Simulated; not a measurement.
# Cu2LaSe2O2, a composed functional: a self-consistent calculation at fixed positions

Program: an electronic-structure code (development build), plane waves with its own PAW datasets. The cell is a crystal's, with a point defect. It was generated, and needn't be a real material.

## Input

Lengths are in Å, energies in eV and positions fractional. Keys for the starting density, mixing and convergence are left out.

```yaml
crystal:
  lattice:
    - [3.986027, -0.019014, 0.085611]
    - [-0.019014, 3.943603, -0.068081]
    - [0.185183, -0.147264, 8.396155]
  atoms:
    - { symbol: Cu, position: [0.263224, 0.778659, 0.490993] }
    - { symbol: Cu, position: [0.731866, 0.270636, 0.499694] }
    - { symbol: La, position: [0.731293, 0.732336, 0.860813] }
    - { symbol: Se, position: [0.256401, 0.244644, 0.676799] }
    - { symbol: Se, position: [0.764363, 0.775445, 0.329673] }
    - { symbol: O, position: [0.249724, 0.755725, 0.000781] }
    - { symbol: O, position: [0.746124, 0.241356, 0.0077] }
kpoints:
  mp_grid: { grid: [5, 5, 2], shift: [0.0, 0.0, 0.5] }
magnetization:
  spin_polarized: false
scf:
  occupations: { method: methfessel_paxton, width: 0.0347 }
  lower_state_search: "off"
hamiltonian:
  pseudopotentials: { kind: paw }
  xc: { exchange: { rpw86: 0.73, slater: 0.27 }, correlation: vwn5 }
total_charge: -1
basis:
  ecutwfc: 420
```

## Result

- Free energy: -31731.5543 eV per cell, -4533.0792 eV per atom (its zero depends on the PAW datasets)
- Energy extrapolated to zero smearing: -31731.5538 eV per cell
- Valence electrons: 94
- k-points at the start of the run: 25
- Spin: not polarised

Electrons near each atom are the smooth valence density's integral over a sphere (radii in Å: Cu 1.40, La 1.40, Se 1.40, O 0.95). The spheres may overlap, only waves up to 11 Å⁻¹ are summed, and the values aren't ionic charges.

| Atom | Electrons |
|---|---|
| Cu 1 | 18.74 |
| Cu 2 | 18.74 |
| La 3 | 8.49 |
| Se 4 | 15.33 |
| Se 5 | 15.10 |
| O 6 | 5.55 |
| O 7 | 5.53 |

Long-wave Fourier components of the smooth valence density, as its integral over the cell times exp(-iG·r), in electrons:

| h k l | d, Å | Re | Im |
|---|---|---|---|
| 0 0 1 | 8.386 | -32.5 | 6.05 |
| 0 0 2 | 4.193 | 27.4 | 8.06 |
| 1 0 0 | 3.983 | -3.38 | 5.73 |
| 0 1 0 | 3.942 | 3.03 | 5.50 |
| 1 0 1 | 3.660 | 19.1 | 1.20 |
| 0 1 -1 | 3.616 | -19.7 | 5.12 |
| 1 0 -1 | 3.539 | -14.3 | 4.63 |
| 0 1 1 | 3.521 | 15.9 | 1.13 |
| 1 0 2 | 2.952 | -22.7 | 0.65 |
| 0 1 -2 | 2.923 | 23.3 | -1.07 |
| 1 0 -2 | 2.828 | 15.8 | -0.47 |
| 0 1 2 | 2.824 | -22.5 | 0.95 |
| 1 -1 0 | 2.814 | -12.0 | -4.86 |
| 0 0 3 | 2.796 | -2.19 | -2.74 |

This state isn't known to be the ground state.
